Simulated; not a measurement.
# IrCd, PBE: a self-consistent calculation at fixed positions

Program: an electronic-structure code (development build), plane waves with its own PAW datasets. The cell is a known structure type with other elements put in, then strained and with its atoms displaced. It was generated, and needn't be a real material.

## Input

Lengths are in Å, energies in eV and positions fractional. Keys for the starting density, mixing and convergence are left out.

```yaml
crystal:
  lattice:
    - [3.184004, 0.021195, 0.001333]
    - [0.021195, 3.165218, 0.029937]
    - [0.001333, 0.029937, 3.190923]
  atoms:
    - { symbol: Ir, position: [0.959802, 0.026802, 0.032668] }
    - { symbol: Cd, position: [0.553766, 0.526355, 0.509946] }
kpoints:
  mp_grid: { grid: [6, 6, 6], shift: [0.5, 0.0, 0.0] }
magnetization:
  spin_polarized: false
scf:
  occupations: { method: fermi_dirac }
  lower_state_search: "off"
hamiltonian:
  pseudopotentials: { kind: paw }
  xc: pbe
basis:
  ecutwfc: 420
```

## Result

- Free energy: -20188.5647 eV per cell, -10094.2824 eV per atom (its zero depends on the PAW datasets)
- Energy extrapolated to zero smearing: -20188.5389 eV per cell
- Valence electrons: 37
- k-points at the start of the run: 108
- Spin: not polarised

Electrons near each atom are the smooth valence density's integral over a sphere (radii in Å: Ir 1.40, Cd 1.40). The spheres may overlap, only waves up to 11 Å⁻¹ are summed, and the values aren't ionic charges.

| Atom | Electrons |
|---|---|
| Ir 1 | 15.97 |
| Cd 2 | 19.20 |

Long-wave Fourier components of the smooth valence density, as its integral over the cell times exp(-iG·r), in electrons:

| h k l | d, Å | Re | Im |
|---|---|---|---|
| 0 0 1 | 3.191 | -3.64 | -1.28 |
| 1 0 0 | 3.184 | -2.98 | 7.30 |
| 0 1 0 | 3.165 | -3.41 | 0.54 |
| 0 1 1 | 2.268 | 16.9 | -4.96 |
| 1 1 0 | 2.260 | 16.2 | -4.51 |
| 1 0 1 | 2.254 | 16.7 | -3.78 |
| 1 0 -1 | 2.253 | 16.4 | 0.22 |
| 1 -1 0 | 2.230 | 16.5 | 1.02 |
| 0 1 -1 | 2.226 | 17.2 | -0.82 |
| 1 1 1 | 1.856 | -2.14 | 3.89 |
| 1 -1 -1 | 1.839 | -4.28 | 3.75 |
| 1 1 -1 | 1.832 | -2.81 | 4.88 |
| 1 -1 1 | 1.817 | -3.27 | 2.90 |
| 0 0 2 | 1.595 | 9.67 | -2.19 |

This state isn't known to be the ground state.
